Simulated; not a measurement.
# Fe4Cr4P4, a composed functional: a self-consistent calculation at fixed positions

Program: an electronic-structure code (development build), plane waves with its own PAW datasets. The cell is strained, with displaced atoms. It was generated, and needn't be a real material.

## Input

Lengths are in Å, energies in eV and positions fractional. Keys for the starting density, mixing and convergence are left out.

```yaml
crystal:
  lattice:
    - [5.758762, -0.006512, -0.049685]
    - [-0.003985, 3.550734, 0.064725]
    - [-0.056712, 0.120744, 6.589833]
  atoms:
    - { symbol: Fe, position: [0.148876, 0.252641, 0.563666] }
    - { symbol: Fe, position: [0.356722, 0.749539, 0.059466] }
    - { symbol: Fe, position: [0.656792, 0.260651, 0.935606] }
    - { symbol: Fe, position: [0.861609, 0.745393, 0.450532] }
    - { symbol: Cr, position: [0.033491, 0.261029, 0.167317] }
    - { symbol: Cr, position: [0.474035, 0.740326, 0.664582] }
    - { symbol: Cr, position: [0.524748, 0.246429, 0.328147] }
    - { symbol: Cr, position: [0.970629, 0.759775, 0.810557] }
    - { symbol: P, position: [0.749234, 0.264264, 0.611061] }
    - { symbol: P, position: [0.726644, 0.758726, 0.110092] }
    - { symbol: P, position: [0.264189, 0.258228, 0.881167] }
    - { symbol: P, position: [0.244991, 0.760731, 0.37062] }
kpoints:
  mp_grid: { grid: [3, 5, 3], shift: [0.5, 0.0, 0.5] }
magnetization:
  spin_polarized: false
scf:
  occupations: { method: cold, width: 0.0225 }
  lower_state_search: "off"
hamiltonian:
  pseudopotentials: { kind: paw }
  xc: { exchange: r2scan, correlation: pbesol }
basis:
  ecutwfc: 500
```

## Result

- Free energy: -34553.6485 eV per cell, -2879.4707 eV per atom (its zero depends on the PAW datasets)
- Energy extrapolated to zero smearing: -34553.6483 eV per cell
- Valence electrons: 140
- k-points at the start of the run: 23
- Spin: not polarised

Electrons near each atom are the smooth valence density's integral over a sphere (radii in Å: Fe 1.40, Cr 1.40, P 1.39). The spheres may overlap, only waves up to 11 Å⁻¹ are summed, and the values aren't ionic charges.

| Atom | Electrons |
|---|---|
| Fe 1 | 16.64 |
| Fe 2 | 16.85 |
| Fe 3 | 16.78 |
| Fe 4 | 16.69 |
| Cr 5 | 13.64 |
| Cr 6 | 13.76 |
| Cr 7 | 13.78 |
| Cr 8 | 13.69 |
| P 9 | 5.76 |
| P 10 | 5.60 |
| P 11 | 5.60 |
| P 12 | 5.61 |

Long-wave Fourier components of the smooth valence density, as its integral over the cell times exp(-iG·r), in electrons:

| h k l | d, Å | Re | Im |
|---|---|---|---|
| 0 0 1 | 6.586 | -1.62 | 1.98 |
| 1 0 0 | 5.758 | -0.04 | -0.31 |
| 1 0 -1 | 4.372 | -8.30 | -1.39 |
| 1 0 1 | 4.298 | -12.2 | 1.84 |
| 0 1 0 | 3.549 | -2.00 | 0.00 |
| 0 0 2 | 3.293 | 14.0 | -3.27 |
| 0 1 1 | 3.173 | -11.8 | -1.78 |
| 0 1 -1 | 3.078 | 11.5 | -1.37 |
| 1 -1 0 | 3.024 | 0.53 | -0.27 |
| 1 1 0 | 3.019 | 0.26 | -0.64 |
| 1 0 -2 | 2.880 | 22.5 | 2.22 |
| 2 0 0 | 2.879 | 15.6 | 0.31 |
| 1 0 2 | 2.838 | -23.8 | -0.33 |
| 1 -1 -1 | 2.791 | -25.7 | -0.08 |

This state isn't known to be the ground state.
